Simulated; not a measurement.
# Fe2Ti2O6, r2SCAN: a self-consistent calculation at fixed positions

Program: an electronic-structure code (development build), plane waves with its own PAW datasets. The cell matches entry 9006335 of the Crystallography Open Database, at 1.017 times its volume per atom.

## Input

Lengths are in Å, energies in eV and positions fractional. Keys for the starting density, mixing and convergence are left out.

```yaml
crystal:
  lattice:
    - [2.57591114, 1.48720212, 4.6122291]
    - [-2.57591114, 1.48720212, 4.6122291]
    - [0.0, -2.97440424, 4.6122291]
  atoms:
    - { symbol: Fe, position: [0.2871, 0.2871, 0.2871] }
    - { symbol: Fe, position: [0.7871, 0.7871, 0.7871] }
    - { symbol: Ti, position: [0.0, 0.0, 0.0] }
    - { symbol: Ti, position: [0.5, 0.5, 0.5] }
    - { symbol: O, position: [0.109, 0.3638, 0.7195] }
    - { symbol: O, position: [0.7195, 0.109, 0.3638] }
    - { symbol: O, position: [0.3638, 0.7195, 0.109] }
    - { symbol: O, position: [0.2195, 0.8638, 0.609] }
    - { symbol: O, position: [0.8638, 0.609, 0.2195] }
    - { symbol: O, position: [0.609, 0.2195, 0.8638] }
kpoints:
  mp_grid: { grid: [4, 4, 4], shift: [0.0, 0.0, 0.0] }
magnetization:
  spin_polarized: false
scf:
  occupations: { method: fermi_dirac }
  lower_state_search: "off"
hamiltonian:
  pseudopotentials: { kind: paw }
  xc: r2scan
basis:
  ecutwfc: 500
```

## Result

- Free energy: -17398.4960 eV per cell, -1739.8496 eV per atom (its zero depends on the PAW datasets)
- Energy extrapolated to zero smearing: -17398.4924 eV per cell
- Valence electrons: 92
- k-points at the start of the run: 13
- Spin: not polarised

Electrons near each atom are the smooth valence density's integral over a sphere (radii in Å: Fe 1.40, Ti 1.40, O 0.95). The spheres may overlap, only waves up to 11 Å⁻¹ are summed, and the values aren't ionic charges.

| Atom | Electrons |
|---|---|
| Fe 1 | 15.57 |
| Fe 2 | 15.57 |
| Ti 3 | 11.74 |
| Ti 4 | 11.74 |
| O 5 | 5.74 |
| O 6 | 5.74 |
| O 7 | 5.74 |
| O 8 | 5.74 |
| O 9 | 5.74 |
| O 10 | 5.74 |

Long-wave Fourier components of the smooth valence density, as its integral over the cell times exp(-iG·r), in electrons:

| h k l | d, Å | Re | Im |
|---|---|---|---|
| 0 1 1 | 3.749 | -2.44 | 13.4 |
| 1 0 1 | 3.749 | -2.44 | 13.4 |
| 1 1 0 | 3.749 | -2.44 | 13.4 |
| 1 1 2 | 2.734 | 22.6 | -17.9 |
| 1 2 1 | 2.734 | 22.6 | -17.9 |
| 2 1 1 | 2.734 | 22.6 | -17.9 |
| 0 1 -1 | 2.576 | 21.9 | 0.00 |
| 1 0 -1 | 2.576 | 21.9 | 0.00 |
| 1 -1 0 | 2.576 | 21.9 | 0.00 |
| 2 2 2 | 2.306 | -8.19 | 4.46 |
| 0 1 2 | 2.249 | 15.9 | 6.06 |
| 0 2 1 | 2.249 | -15.9 | -6.06 |
| 1 0 2 | 2.249 | -15.9 | -6.06 |
| 1 2 0 | 2.249 | 15.9 | 6.06 |

This state isn't known to be the ground state.
